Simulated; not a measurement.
# O4Nb4N4, a composed functional: a self-consistent calculation at fixed positions

Program: an electronic-structure code (development build), plane waves with its own PAW datasets. The cell is a known structure type with other elements put in, then strained and with its atoms displaced. It was generated, and needn't be a real material.

## Input

Lengths are in Å, energies in eV and positions fractional. Keys for the starting density, mixing and convergence are left out.

```yaml
crystal:
  lattice:
    - [0.000373, 3.902011, 0.005895]
    - [6.501132, -1.950383, -0.00224]
    - [2.014478, -0.00953, -6.430622]
  atoms:
    - { symbol: O, position: [0.13224, 0.257105, 0.807924] }
    - { symbol: O, position: [0.871018, 0.740342, 0.199158] }
    - { symbol: O, position: [0.343293, 0.71753, 0.507892] }
    - { symbol: O, position: [0.645097, 0.289378, 0.487203] }
    - { symbol: Nb, position: [0.625295, 0.215846, 0.790746] }
    - { symbol: Nb, position: [0.379808, 0.79918, 0.204795] }
    - { symbol: Nb, position: [0.32398, 0.63022, 0.809539] }
    - { symbol: Nb, position: [0.7161, 0.380171, 0.193731] }
    - { symbol: "N", position: [0.787857, 0.523737, 0.856998] }
    - { symbol: "N", position: [0.243359, 0.481592, 0.144702] }
    - { symbol: "N", position: [0.433494, 0.882863, 0.868071] }
    - { symbol: "N", position: [0.568039, 0.112157, 0.140477] }
kpoints:
  mp_grid: { grid: [5, 3, 3], shift: [0.0, 0.5, 0.5] }
magnetization:
  spin_polarized: false
scf:
  occupations: { method: gaussian, width: 0.0252 }
  lower_state_search: "off"
hamiltonian:
  pseudopotentials: { kind: paw }
  xc:
    exchange: { pbe: { weight: 1.0, kappa: 0.933, mu: 0.2486 } }
    correlation: { pbe: { weight: 1.0, beta: 0.0764 } }
basis:
  ecutwfc: 420
```

## Result

- Free energy: -22113.7682 eV per cell, -1842.8140 eV per atom (its zero depends on the PAW datasets)
- Energy extrapolated to zero smearing: -22113.7682 eV per cell
- Valence electrons: 96
- k-points at the start of the run: 23
- Spin: not polarised

Electrons near each atom are the smooth valence density's integral over a sphere (radii in Å: O 0.95, Nb 1.40, N 1.02). The spheres may overlap, only waves up to 11 Å⁻¹ are summed, and the values aren't ionic charges.

| Atom | Electrons |
|---|---|
| O 1 | 5.77 |
| O 2 | 5.78 |
| O 3 | 5.75 |
| O 4 | 5.77 |
| Nb 5 | 11.76 |
| Nb 6 | 11.92 |
| Nb 7 | 12.13 |
| Nb 8 | 12.08 |
| N 9 | 5.07 |
| N 10 | 5.08 |
| N 11 | 5.14 |
| N 12 | 5.10 |

Long-wave Fourier components of the smooth valence density, as its integral over the cell times exp(-iG·r), in electrons:

| h k l | d, Å | Re | Im |
|---|---|---|---|
| 0 0 1 | 6.431 | 17.9 | -0.49 |
| 0 1 0 | 6.204 | -15.0 | 0.58 |
| 0 1 1 | 5.332 | 7.07 | 0.09 |
| 0 1 -1 | 3.918 | -10.4 | 0.72 |
| 1 0 0 | 3.724 | -22.0 | 0.45 |
| 1 -1 0 | 3.721 | -28.2 | -0.12 |
| 1 -1 -1 | 3.358 | 5.94 | -0.26 |
| 1 0 1 | 3.351 | 5.91 | -0.86 |
| 0 1 2 | 3.284 | 5.28 | -0.17 |
| 0 0 2 | 3.215 | -23.3 | 0.56 |
| 0 2 1 | 3.192 | 22.3 | -1.74 |
| 1 0 -1 | 3.107 | -6.79 | 0.74 |
| 0 2 0 | 3.102 | -21.3 | 1.13 |
| 1 -1 1 | 3.099 | -9.05 | 1.98 |

This state isn't known to be the ground state.
